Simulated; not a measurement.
# Ti4O6, r2SCAN: a self-consistent calculation at fixed positions

Program: an electronic-structure code (development build), plane waves with its own PAW datasets. The cell is strained, with displaced atoms. It was generated, and needn't be a real material.

## Input

Lengths are in Å, energies in eV and positions fractional. Keys for the starting density, mixing and convergence are left out.

```yaml
crystal:
  lattice:
    - [5.36126032, -0.01675592, 0.00971609]
    - [2.91925646, 4.46903454, -0.00388148]
    - [2.93592935, 1.56589973, 4.24482596]
  atoms:
    - { symbol: Ti, position: [0.09305877, 0.10056849, 0.09422973] }
    - { symbol: Ti, position: [0.40217329, 0.4032824, 0.38343532] }
    - { symbol: Ti, position: [0.90525645, 0.89095254, 0.90339739] }
    - { symbol: Ti, position: [0.61392419, 0.60215227, 0.59744874] }
    - { symbol: O, position: [0.70704608, 0.7822235, 0.25876519] }
    - { symbol: O, position: [0.27298415, 0.68380603, 0.79369879] }
    - { symbol: O, position: [0.80172171, 0.24723683, 0.69322553] }
    - { symbol: O, position: [0.28887035, 0.20156019, 0.7480973] }
    - { symbol: O, position: [0.74938226, 0.30957226, 0.19063625] }
    - { symbol: O, position: [0.18991823, 0.74956153, 0.30030791] }
kpoints:
  mp_grid: { grid: [4, 4, 4], shift: [0.0, 0.5, 0.5] }
magnetization:
  spin_polarized: false
scf:
  occupations: { method: methfessel_paxton, width: 0.015 }
  lower_state_search: "off"
hamiltonian:
  pseudopotentials: { kind: paw }
  xc: r2scan
basis:
  ecutwfc: 500
```

## Result

- Free energy: -13411.9799 eV per cell, -1341.1980 eV per atom (its zero depends on the PAW datasets)
- Energy extrapolated to zero smearing: -13411.9799 eV per cell
- Valence electrons: 84
- k-points at the start of the run: 32
- Spin: not polarised

Electrons near each atom are the smooth valence density's integral over a sphere (radii in Å: Ti 1.40, O 0.95). The spheres may overlap, only waves up to 11 Å⁻¹ are summed, and the values aren't ionic charges.

| Atom | Electrons |
|---|---|
| Ti 1 | 15.92 |
| Ti 2 | 15.59 |
| Ti 3 | 15.10 |
| Ti 4 | 16.36 |
| O 5 | 6.52 |
| O 6 | 6.43 |
| O 7 | 6.39 |
| O 8 | 6.36 |
| O 9 | 6.53 |
| O 10 | 6.45 |

Long-wave Fourier components of the smooth valence density, as its integral over the cell times exp(-iG·r), in electrons:

| h k l | d, Å | Re | Im |
|---|---|---|---|
| 1 1 1 | 4.473 | 2.43 | -0.21 |
| 0 0 1 | 4.243 | 0.32 | -0.60 |
| 1 0 0 | 4.204 | 0.98 | 0.89 |
| 0 1 0 | 4.201 | -1.70 | 0.66 |
| 1 0 1 | 3.719 | 19.4 | -0.68 |
| 1 1 0 | 3.698 | 19.1 | -0.93 |
| 0 1 1 | 3.692 | 19.0 | 0.23 |
| 1 1 2 | 2.692 | -29.4 | -1.96 |
| 2 1 1 | 2.675 | -29.3 | -1.52 |
| 1 2 1 | 2.663 | -29.3 | -0.81 |
| 0 1 -1 | 2.573 | 16.6 | -1.44 |
| 1 0 -1 | 2.565 | 16.7 | -0.74 |
| 1 -1 0 | 2.554 | 18.2 | -0.44 |
| 2 1 2 | 2.307 | 1.31 | -0.72 |

This state isn't known to be the ground state.
